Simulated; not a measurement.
# Mg2Cu4O6, r2SCAN +U: a self-consistent calculation at fixed positions

Program: an electronic-structure code (development build), plane waves with its own PAW datasets. The cell is strained, with displaced atoms. It was generated, and needn't be a real material.

## Input

Lengths are in Å, energies in eV and positions fractional. Keys for the starting density, mixing and convergence are left out.

```yaml
crystal:
  lattice:
    - [3.9422, 0.004409, 0.022863]
    - [0.010307, 9.418749, -0.146207]
    - [0.018233, -0.049882, 3.153768]
  atoms:
    - { symbol: Mg, position: [0.248781, 0.255869, 0.403551] }
    - { symbol: Mg, position: [0.750722, 0.752143, 0.635306] }
    - { symbol: Cu, position: [0.755119, 0.08756, 0.810506] }
    - { symbol: Cu, position: [0.743834, 0.409938, 0.819911] }
    - { symbol: Cu, position: [0.252662, 0.917786, 0.199927] }
    - { symbol: Cu, position: [0.255405, 0.595991, 0.169674] }
    - { symbol: O, position: [0.750821, 0.251904, 0.455689] }
    - { symbol: O, position: [0.23135, 0.74887, 0.53002] }
    - { symbol: O, position: [0.240897, 0.088384, 0.880144] }
    - { symbol: O, position: [0.229579, 0.417696, 0.87553] }
    - { symbol: O, position: [0.762588, 0.911076, 0.129694] }
    - { symbol: O, position: [0.760352, 0.595246, 0.131731] }
kpoints:
  mp_grid: { grid: [5, 2, 6], shift: [0.0, 0.0, 0.5] }
magnetization:
  spin_polarized: false
scf:
  occupations: { method: fermi_dirac }
  lower_state_search: "off"
hamiltonian:
  pseudopotentials: { kind: paw }
  xc: r2scan
  hubbard:
    projectors: all-electron-ortho-atomic
    sites: [{ species: Cu, l: d, u_eff: 3.05 }]
basis:
  ecutwfc: 500
```

## Result

- Free energy: -33787.5105 eV per cell, -2815.6259 eV per atom (its zero depends on the PAW datasets)
- Energy extrapolated to zero smearing: -33787.4411 eV per cell
- Valence electrons: 132
- k-points at the start of the run: 30
- Spin: not polarised

Electrons near each atom are the smooth valence density's integral over a sphere (radii in Å: Mg 1.40, Cu 1.40, O 0.95). The spheres may overlap, only waves up to 11 Å⁻¹ are summed, and the values aren't ionic charges.

| Atom | Electrons |
|---|---|
| Mg 1 | 9.64 |
| Mg 2 | 9.68 |
| Cu 3 | 19.07 |
| Cu 4 | 19.22 |
| Cu 5 | 19.13 |
| Cu 6 | 19.42 |
| O 7 | 5.80 |
| O 8 | 5.82 |
| O 9 | 5.73 |
| O 10 | 5.74 |
| O 11 | 5.73 |
| O 12 | 5.73 |

Eigenvalues of the Hubbard occupation matrices (for one spin):

- Cu 3 3d: 0.77 0.98 1.00 1.00 1.00
- Cu 4 3d: 0.77 0.98 0.99 1.00 1.00
- Cu 5 3d: 0.77 0.98 1.00 1.00 1.00
- Cu 6 3d: 0.74 0.98 0.99 1.00 1.00

Long-wave Fourier components of the smooth valence density, as its integral over the cell times exp(-iG·r), in electrons:

| h k l | d, Å | Re | Im |
|---|---|---|---|
| 0 1 0 | 9.415 | 0.68 | 0.47 |
| 0 2 0 | 4.708 | 11.3 | -0.50 |
| 1 0 0 | 3.942 | 1.51 | 0.10 |
| 1 1 0 | 3.639 | 18.1 | 0.04 |
| 1 -1 0 | 3.633 | -16.3 | -0.17 |
| 0 0 1 | 3.152 | 16.6 | 0.70 |
| 0 3 0 | 3.138 | 5.29 | -0.45 |
| 1 2 0 | 3.026 | -1.46 | -0.95 |
| 1 -2 0 | 3.019 | 0.83 | -0.23 |
| 0 1 -1 | 3.018 | -25.6 | 2.27 |
| 0 1 1 | 2.962 | 21.1 | 0.08 |
| 0 2 -1 | 2.658 | 32.0 | -2.13 |
| 0 2 1 | 2.582 | 31.8 | -3.01 |
| 1 0 1 | 2.476 | -44.0 | 1.59 |

This state isn't known to be the ground state.
